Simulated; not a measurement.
# O5PtBiBa2, PBE0: a self-consistent calculation at fixed positions

Program: an electronic-structure code (development build), plane waves with its own PAW datasets. The cell is a known structure type with other elements put in, then strained and with its atoms displaced. It was generated, and needn't be a real material.

## Input

Lengths are in Å, energies in eV and positions fractional. Keys for the starting density, mixing and convergence are left out.

```yaml
crystal:
  lattice:
    - [3.96141, 0.016707, 0.002491]
    - [0.016707, 3.92783, 0.002351]
    - [0.006173, 0.005826, 9.772933]
  atoms:
    - { symbol: O, position: [0.497152, 0.516287, 0.982278] }
    - { symbol: Pt, position: [0.010544, 0.969457, 0.501045] }
    - { symbol: O, position: [0.505647, 0.002001, 0.503485] }
    - { symbol: O, position: [0.013693, 0.516836, 0.510486] }
    - { symbol: Bi, position: [0.057747, 0.96178, 0.993491] }
    - { symbol: O, position: [0.016642, 0.992873, 0.314877] }
    - { symbol: O, position: [0.987111, 0.998574, 0.69445] }
    - { symbol: Ba, position: [0.525854, 0.472798, 0.297698] }
    - { symbol: Ba, position: [0.508361, 0.53849, 0.677039] }
kpoints:
  mp_grid: { grid: [3, 3, 1], shift: [0, 0, 0] }
magnetization:
  spin_polarized: false
scf:
  occupations: { method: fermi_dirac }
hamiltonian:
  pseudopotentials: { kind: paw }
  xc: pbe0
basis:
  ecutwfc: 420
```

## Result

The hybrid ran on the mesh above. Its free energy and density were then corrected to a 5×5×2 mesh, by adding the change that a PBE run showed between the two meshes.

- Free energy: -39660.3688 eV per cell, -4406.7076 eV per atom (its zero depends on the PAW datasets)
- Valence electrons: 83
- k-points at the start of the run: 5
- Spin: not polarised

Electrons near each atom are the smooth valence density's integral over a sphere (radii in Å: O 0.95, Pt 1.40, Bi 1.40, Ba 1.40). The spheres may overlap, only waves up to 11 Å⁻¹ are summed, and the values aren't ionic charges.

| Atom | Electrons |
|---|---|
| O 1 | 5.45 |
| Pt 2 | 18.32 |
| O 3 | 5.82 |
| O 4 | 5.92 |
| Bi 5 | 12.46 |
| O 6 | 5.79 |
| O 7 | 5.72 |
| Ba 8 | 7.39 |
| Ba 9 | 7.50 |

Long-wave Fourier components of the smooth valence density, as its integral over the cell times exp(-iG·r), in electrons:

| h k l | d, Å | Re | Im |
|---|---|---|---|
| 0 0 1 | 9.773 | -19.9 | 1.53 |
| 0 0 2 | 4.886 | 24.6 | -0.05 |
| 1 0 0 | 3.961 | 17.0 | -3.72 |
| 0 1 0 | 3.928 | 17.5 | 6.44 |
| 1 0 1 | 3.673 | -9.03 | -2.20 |
| 1 0 -1 | 3.670 | -8.65 | -2.96 |
| 0 1 1 | 3.646 | -10.2 | -0.42 |
| 0 1 -1 | 3.643 | -6.57 | -0.51 |
| 0 0 3 | 3.258 | 7.98 | 4.94 |
| 1 0 2 | 3.079 | 12.8 | -4.08 |
| 1 0 -2 | 3.075 | 11.5 | -4.71 |
| 0 1 2 | 3.063 | 13.0 | 5.70 |
| 0 1 -2 | 3.060 | 11.5 | 3.52 |
| 1 1 0 | 2.801 | 27.4 | 0.35 |

This state isn't known to be the ground state.
